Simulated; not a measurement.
# Li4Zn2Sn2Se8, r2SCAN: a self-consistent calculation at fixed positions

Program: an electronic-structure code (development build), plane waves with its own PAW datasets. The cell is strained, with displaced atoms. It was generated, and needn't be a real material.

## Input

Lengths are in Å, energies in eV and positions fractional. Keys for the starting density, mixing and convergence are left out.

```yaml
crystal:
  lattice:
    - [6.492409, -0.165872, -0.163662]
    - [-0.174445, 7.08367, -0.023133]
    - [-0.210831, -0.027208, 8.411198]
  atoms:
    - { symbol: Li, position: [0.394659, 0.177257, 0.351476] }
    - { symbol: Li, position: [0.897218, 0.839737, 0.857099] }
    - { symbol: Li, position: [0.389115, 0.705502, 0.085207] }
    - { symbol: Li, position: [0.877961, 0.302161, 0.57807] }
    - { symbol: Zn, position: [0.400635, 0.692448, 0.599362] }
    - { symbol: Zn, position: [0.889498, 0.293472, 0.113397] }
    - { symbol: Sn, position: [0.872797, 0.809814, 0.353033] }
    - { symbol: Sn, position: [0.352033, 0.164733, 0.854926] }
    - { symbol: Se, position: [0.509018, 0.803005, 0.345834] }
    - { symbol: Se, position: [0.974717, 0.168439, 0.832484] }
    - { symbol: Se, position: [0.494201, 0.350576, 0.631997] }
    - { symbol: Se, position: [0.967035, 0.685268, 0.11837] }
    - { symbol: Se, position: [0.470443, 0.845539, 0.828058] }
    - { symbol: Se, position: [0.007573, 0.138734, 0.317316] }
    - { symbol: Se, position: [0.026325, 0.657699, 0.609147] }
    - { symbol: Se, position: [0.498228, 0.317391, 0.068247] }
kpoints:
  mp_grid: { grid: [3, 3, 2], shift: [0.5, 0.0, 0.0] }
magnetization:
  spin_polarized: false
scf:
  occupations: { method: fermi_dirac }
  lower_state_search: "off"
hamiltonian:
  pseudopotentials: { kind: paw }
  xc: r2scan
basis:
  ecutwfc: 500
```

## Result

- Free energy: -63386.3136 eV per cell, -3961.6446 eV per atom (its zero depends on the PAW datasets)
- Energy extrapolated to zero smearing: -63386.3136 eV per cell
- Valence electrons: 192
- k-points at the start of the run: 10
- Spin: not polarised

Electrons near each atom are the smooth valence density's integral over a sphere (radii in Å: Li 1.40, Zn 1.40, Sn 1.40, Se 1.40). The spheres may overlap, only waves up to 11 Å⁻¹ are summed, and the values aren't ionic charges.

| Atom | Electrons |
|---|---|
| Li 1 | 2.58 |
| Li 2 | 2.79 |
| Li 3 | 2.72 |
| Li 4 | 2.74 |
| Zn 5 | 11.50 |
| Zn 6 | 11.29 |
| Sn 7 | 12.56 |
| Sn 8 | 12.60 |
| Se 9 | 15.26 |
| Se 10 | 15.18 |
| Se 11 | 15.15 |
| Se 12 | 15.25 |
| Se 13 | 15.31 |
| Se 14 | 15.32 |
| Se 15 | 15.08 |
| Se 16 | 15.31 |

Long-wave Fourier components of the smooth valence density, as the integral over the cell of the density times exp(-iG·r), in electrons:

| h k l | d, Å | Re | Im |
|---|---|---|---|
| 0 0 1 | 8.403 | 2.33 | 3.49 |
| 0 1 0 | 7.077 | 6.06 | 2.96 |
| 1 0 0 | 6.480 | 0.20 | -0.67 |
| 0 1 -1 | 5.436 | -3.39 | -25.9 |
| 0 1 1 | 5.391 | 14.0 | -31.5 |
| 1 0 -1 | 5.262 | -19.7 | 25.8 |
| 1 0 1 | 5.011 | 23.3 | -20.5 |
| 1 -1 0 | 4.904 | 5.79 | 0.51 |
| 1 1 0 | 4.663 | 3.89 | -3.10 |
| 1 -1 -1 | 4.296 | -6.81 | -2.35 |
| 0 0 2 | 4.202 | -15.8 | -3.54 |
| 1 -1 1 | 4.177 | -2.24 | -21.0 |
| 1 1 -1 | 4.152 | -5.87 | -6.01 |
| 1 1 1 | 4.007 | -5.83 | -0.41 |

This state isn't known to be the ground state.
